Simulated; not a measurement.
# Bi2C2O6, a composed functional: a self-consistent calculation at fixed positions

Program: an electronic-structure code (development build), plane waves with its own PAW datasets. The cell is a known structure type with other elements put in, then strained and with its atoms displaced. It was generated, and needn't be a real material.

## Input

Lengths are in Å, energies in eV and positions fractional. Keys for the starting density, mixing and convergence are left out.

```yaml
crystal:
  lattice:
    - [5.057698, -0.00281, 0.001076]
    - [-2.531283, 4.393985, -0.009587]
    - [-2.528502, 1.454351, 5.463914]
  atoms:
    - { symbol: Bi, position: [0.031182, 0.990931, 0.044507] }
    - { symbol: Bi, position: [0.451209, 0.467399, 0.47688] }
    - { symbol: C, position: [0.23572, 0.745435, 0.752699] }
    - { symbol: C, position: [0.703219, 0.23822, 0.216886] }
    - { symbol: O, position: [0.548319, 0.8111, 0.751367] }
    - { symbol: O, position: [0.249095, 0.054315, 0.771245] }
    - { symbol: O, position: [0.963895, 0.466665, 0.742961] }
    - { symbol: O, position: [0.485748, 0.253194, 0.230029] }
    - { symbol: O, position: [0.758293, 0.947063, 0.235618] }
    - { symbol: O, position: [0.04007, 0.518089, 0.244672] }
kpoints:
  mp_grid: { grid: [4, 4, 4], shift: [0.5, 0.5, 0.5] }
magnetization:
  spin_polarized: false
scf:
  occupations: { method: fermi_dirac }
  lower_state_search: "off"
hamiltonian:
  pseudopotentials: { kind: paw }
  xc: { exchange: rpw86, correlation: lyp }
basis:
  ecutwfc: 420
```

## Result

- Free energy: -28872.6773 eV per cell, -2887.2677 eV per atom (its zero depends on the PAW datasets)
- Energy extrapolated to zero smearing: -28872.6017 eV per cell
- Valence electrons: 74
- k-points at the start of the run: 32
- Spin: not polarised

Electrons near each atom are the smooth valence density's integral over a sphere (radii in Å: Bi 1.40, C 1.06, O 0.95). The spheres may overlap, only waves up to 11 Å⁻¹ are summed, and the values aren't ionic charges.

| Atom | Electrons |
|---|---|
| Bi 1 | 12.97 |
| Bi 2 | 12.83 |
| C 3 | 4.39 |
| C 4 | 5.07 |
| O 5 | 5.73 |
| O 6 | 5.72 |
| O 7 | 5.78 |
| O 8 | 6.21 |
| O 9 | 5.76 |
| O 10 | 5.79 |

Long-wave Fourier components of the smooth valence density, as its integral over the cell times exp(-iG·r), in electrons:

| h k l | d, Å | Re | Im |
|---|---|---|---|
| 0 0 1 | 5.467 | 2.29 | -4.72 |
| 0 1 0 | 4.247 | 1.76 | -2.41 |
| 1 -1 -1 | 4.234 | 0.07 | 1.10 |
| 1 0 0 | 4.231 | -0.02 | -4.17 |
| 1 -1 0 | 3.871 | 7.66 | -1.63 |
| 1 0 -1 | 3.867 | 7.72 | 1.68 |
| 0 1 1 | 3.865 | 9.95 | 1.80 |
| 0 1 -1 | 3.004 | 24.5 | 0.41 |
| 1 -1 -2 | 2.991 | 24.0 | -0.84 |
| 1 0 1 | 2.991 | 22.2 | 0.66 |
| 0 0 2 | 2.734 | -15.1 | -3.76 |
| 1 -1 1 | 2.630 | -0.99 | -6.80 |
| 1 0 -2 | 2.628 | -3.00 | 1.18 |
| 0 1 2 | 2.623 | -2.39 | -5.16 |

This state isn't known to be the ground state.
